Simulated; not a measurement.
# H3CrS3, r2SCAN with spin-orbit coupling: a self-consistent calculation at fixed positions

Program: an electronic-structure code (development build), plane waves with its own PAW datasets. The cell is a known structure type with other elements put in, then strained and with its atoms displaced. It was generated, and needn't be a real material.

## Input

Lengths are in Å, energies in eV and positions fractional. Keys for the starting density, mixing and convergence are left out.

```yaml
crystal:
  lattice:
    - [4.792342, -0.025067, 0.097538]
    - [-1.334603, 4.739414, 0.102794]
    - [-1.214496, -1.654432, 4.39281]
  atoms:
    - { symbol: H, position: [0.989697, 0.005302, 0.611959] }
    - { symbol: H, position: [0.599971, 0.985666, 0.989893] }
    - { symbol: H, position: [0.004188, 0.608347, 0.991495] }
    - { symbol: Cr, position: [0.431626, 0.442825, 0.453797], spin: 3, spin_axis: [-0.25048, -0.34122, 0.906] }
    - { symbol: S, position: [0.420926, 0.428369, 0.050787] }
    - { symbol: S, position: [0.052213, 0.429201, 0.418731] }
    - { symbol: S, position: [0.427449, 0.060295, 0.428174] }
kpoints:
  mp_grid: { grid: [4, 4, 4], shift: [0.5, 0.5, 0.5] }
magnetization:
  noncollinear: true
  spin_orbit: true
scf:
  occupations: { method: gaussian, width: 0.1194 }
hamiltonian:
  pseudopotentials: { kind: paw_fr }
  xc: r2scan
basis:
  ecutwfc: 500
```

## Result

- Free energy: -6136.2745 eV per cell, -876.6106 eV per atom (its zero depends on the PAW datasets)
- Energy extrapolated to zero smearing: -6136.2646 eV per cell
- Valence electrons: 35
- k-points at the start of the run: 64
- Spin: spinor wavefunctions
- Total spin moment of the cell: about (-0.5, -0.7, 1.8) μB

Electrons near each atom are the smooth valence density's integral over a sphere (radii in Å: H 0.66, Cr 1.40, S 1.32). The spheres may overlap, only waves up to 11 Å⁻¹ are summed, and the values aren't ionic charges. The spin moments are the program's own, under a smooth weight round each atom that overlaps its neighbours', so an atom can show some of a neighbour's spin and they needn't add up to the total.

| Atom | Electrons | Spin moment (x, y, z), μB |
|---|---|---|
| H 1 | 0.46 | -0.14, -0.18, 0.49 |
| H 2 | 0.45 | -0.13, -0.17, 0.47 |
| H 3 | 0.46 | -0.12, -0.17, 0.44 |
| Cr 4 | 15.31 | -0.09, -0.12, 0.32 |
| S 5 | 5.51 | 0.01, 0.01, -0.03 |
| S 6 | 5.98 | -0.01, -0.01, 0.03 |
| S 7 | 5.68 | 0.00, 0.00, 0.00 |

Long-wave Fourier components of the smooth valence density, as its integral over the cell times exp(-iG·r), in electrons:

| h k l | d, Å | Re | Im |
|---|---|---|---|
| 0 1 0 | 4.475 | -13.3 | -8.67 |
| 0 0 1 | 4.460 | -13.3 | -7.86 |
| 1 0 0 | 4.368 | -12.7 | -9.38 |
| 1 -1 0 | 3.879 | 8.94 | 0.88 |
| 0 1 -1 | 3.848 | 8.86 | 0.73 |
| 1 0 -1 | 3.779 | 8.94 | 1.46 |
| 1 -1 1 | 2.927 | -4.56 | -2.15 |
| 1 -1 -1 | 2.927 | -5.03 | 1.36 |
| 1 1 -1 | 2.850 | -4.18 | -3.79 |
| 0 1 1 | 2.744 | 3.67 | 7.85 |
| 1 0 1 | 2.719 | 3.34 | 7.75 |
| 1 1 0 | 2.690 | 2.84 | 8.50 |
| 1 -2 0 | 2.355 | -8.49 | 0.83 |
| 0 2 -1 | 2.327 | -8.14 | -1.73 |

This state isn't known to be the ground state.
